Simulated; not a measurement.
# VSi15C16, PBE: a self-consistent calculation at fixed positions

Program: an electronic-structure code (development build), plane waves with its own PAW datasets. The cell is a crystal's, with a point defect. It was generated, and needn't be a real material.

## Input

Lengths are in Å, energies in eV and positions fractional. Keys for the starting density, mixing and convergence are left out.

```yaml
crystal:
  lattice:
    - [-4.42289814, 4.42289814, 4.42289814]
    - [4.42289814, -4.42289814, 4.42289814]
    - [4.42289814, 4.42289814, -4.42289814]
  atoms:
    - { symbol: V, position: [0.0, 0.0, 0.0], spin: 2.0 }
    - { symbol: Si, position: [0.0, 0.25, 0.75] }
    - { symbol: Si, position: [0.0, 0.5, 0.5] }
    - { symbol: Si, position: [0.0, 0.75, 0.25] }
    - { symbol: Si, position: [0.25, 0.0, 0.75] }
    - { symbol: Si, position: [0.25, 0.25, 0.5] }
    - { symbol: Si, position: [0.25, 0.5, 0.25] }
    - { symbol: Si, position: [0.25, 0.75, 0.0] }
    - { symbol: Si, position: [0.5, 0.0, 0.5] }
    - { symbol: Si, position: [0.5, 0.25, 0.25] }
    - { symbol: Si, position: [0.5, 0.5, 0.0] }
    - { symbol: Si, position: [0.5, 0.75, 0.75] }
    - { symbol: Si, position: [0.75, 0.0, 0.25] }
    - { symbol: Si, position: [0.75, 0.25, 0.0] }
    - { symbol: Si, position: [0.75, 0.5, 0.75] }
    - { symbol: Si, position: [0.75, 0.75, 0.5] }
    - { symbol: C, position: [0.267212956, 0.267212956, 0.267212956] }
    - { symbol: C, position: [0.25, 0.5, 0.0] }
    - { symbol: C, position: [0.25, 0.75, 0.75] }
    - { symbol: C, position: [0.25, 0.0, 0.5] }
    - { symbol: C, position: [0.5, 0.25, 0.0] }
    - { symbol: C, position: [0.5, 0.5, 0.75] }
    - { symbol: C, position: [0.5, 0.75, 0.5] }
    - { symbol: C, position: [0.5, 0.0, 0.25] }
    - { symbol: C, position: [0.75, 0.25, 0.75] }
    - { symbol: C, position: [0.75, 0.5, 0.5] }
    - { symbol: C, position: [0.75, 0.75, 0.25] }
    - { symbol: C, position: [0.732787044, 0.0, 0.0] }
    - { symbol: C, position: [0.0, 0.25, 0.5] }
    - { symbol: C, position: [0.0, 0.5, 0.25] }
    - { symbol: C, position: [0.0, 0.732787044, 0.0] }
    - { symbol: C, position: [0.0, 0.0, 0.732787044] }
kpoints:
  mp_grid: { grid: [3, 3, 3], shift: [0.0, 0.0, 0.0] }
magnetization:
  spin_polarized: true
scf:
  occupations: { method: fermi_dirac, width: 0.0107 }
hamiltonian:
  pseudopotentials: { kind: paw }
  xc: pbe
basis:
  ecutwfc: 420
total_charge: -1
```

## Result

- Free energy: -16458.1375 eV per cell, -514.3168 eV per atom (its zero depends on the PAW datasets)
- Energy extrapolated to zero smearing: -16458.1360 eV per cell
- Valence electrons: 138
- k-points at the start of the run: 4
- Spin: collinear
- Total spin moment of the cell: about 1.7 μB

Electrons near each atom are the smooth valence density's integral over a sphere (radii in Å: V 1.40, Si 1.40, C 1.06). The spheres may overlap, only waves up to 11 Å⁻¹ are summed, and the values aren't ionic charges. The spin moments are the program's own, from other spheres that don't overlap.

| Atom | Electrons | Spin moment, μB |
|---|---|---|
| V 1 | 12.72 | 1.26 |
| Si 2 | 4.43 | 0.00 |
| Si 3 | 4.38 | 0.00 |
| Si 4 | 4.43 | 0.00 |
| Si 5 | 4.43 | 0.00 |
| Si 6 | 4.43 | 0.00 |
| Si 7 | 4.43 | 0.00 |
| Si 8 | 4.43 | 0.00 |
| Si 9 | 4.38 | 0.00 |
| Si 10 | 4.43 | 0.00 |
| Si 11 | 4.38 | 0.00 |
| Si 12 | 4.43 | 0.00 |
| Si 13 | 4.43 | 0.00 |
| Si 14 | 4.43 | 0.00 |
| Si 15 | 4.43 | 0.00 |
| Si 16 | 4.43 | 0.00 |
| C 17 | 4.21 | -0.02 |
| C 18 | 4.18 | 0.00 |
| C 19 | 4.18 | 0.00 |
| C 20 | 4.18 | 0.00 |
| C 21 | 4.18 | 0.00 |
| C 22 | 4.18 | 0.00 |
| C 23 | 4.18 | 0.00 |
| C 24 | 4.18 | 0.00 |
| C 25 | 4.18 | 0.00 |
| C 26 | 4.18 | 0.00 |
| C 27 | 4.18 | 0.00 |
| C 28 | 4.21 | -0.02 |
| C 29 | 4.18 | 0.00 |
| C 30 | 4.18 | 0.00 |
| C 31 | 4.21 | -0.02 |
| C 32 | 4.21 | -0.02 |

Long-wave Fourier components of the smooth valence density, as its integral over the cell times exp(-iG·r), in electrons:

| h k l | d, Å | Re | Im |
|---|---|---|---|
| 0 0 1 | 6.255 | 7.83 | 0.00 |
| 0 1 0 | 6.255 | 7.83 | 0.00 |
| 0 1 -1 | 6.255 | 7.83 | 0.00 |
| 1 0 0 | 6.255 | 7.83 | 0.00 |
| 1 0 -1 | 6.255 | 7.83 | 0.00 |
| 1 -1 0 | 6.255 | 7.83 | 0.00 |
| 1 1 -1 | 4.423 | 6.76 | 0.00 |
| 1 -1 1 | 4.423 | 6.76 | 0.00 |
| 1 -1 -1 | 4.423 | 6.76 | 0.00 |
| 0 2 -1 | 3.611 | 7.26 | -0.68 |
| 1 1 0 | 3.611 | 7.26 | 0.68 |
| 1 1 -2 | 3.611 | 7.26 | 0.68 |
| 2 0 -1 | 3.611 | 7.26 | -0.68 |
| 0 1 1 | 3.611 | 7.26 | 0.68 |

This state isn't known to be the ground state.
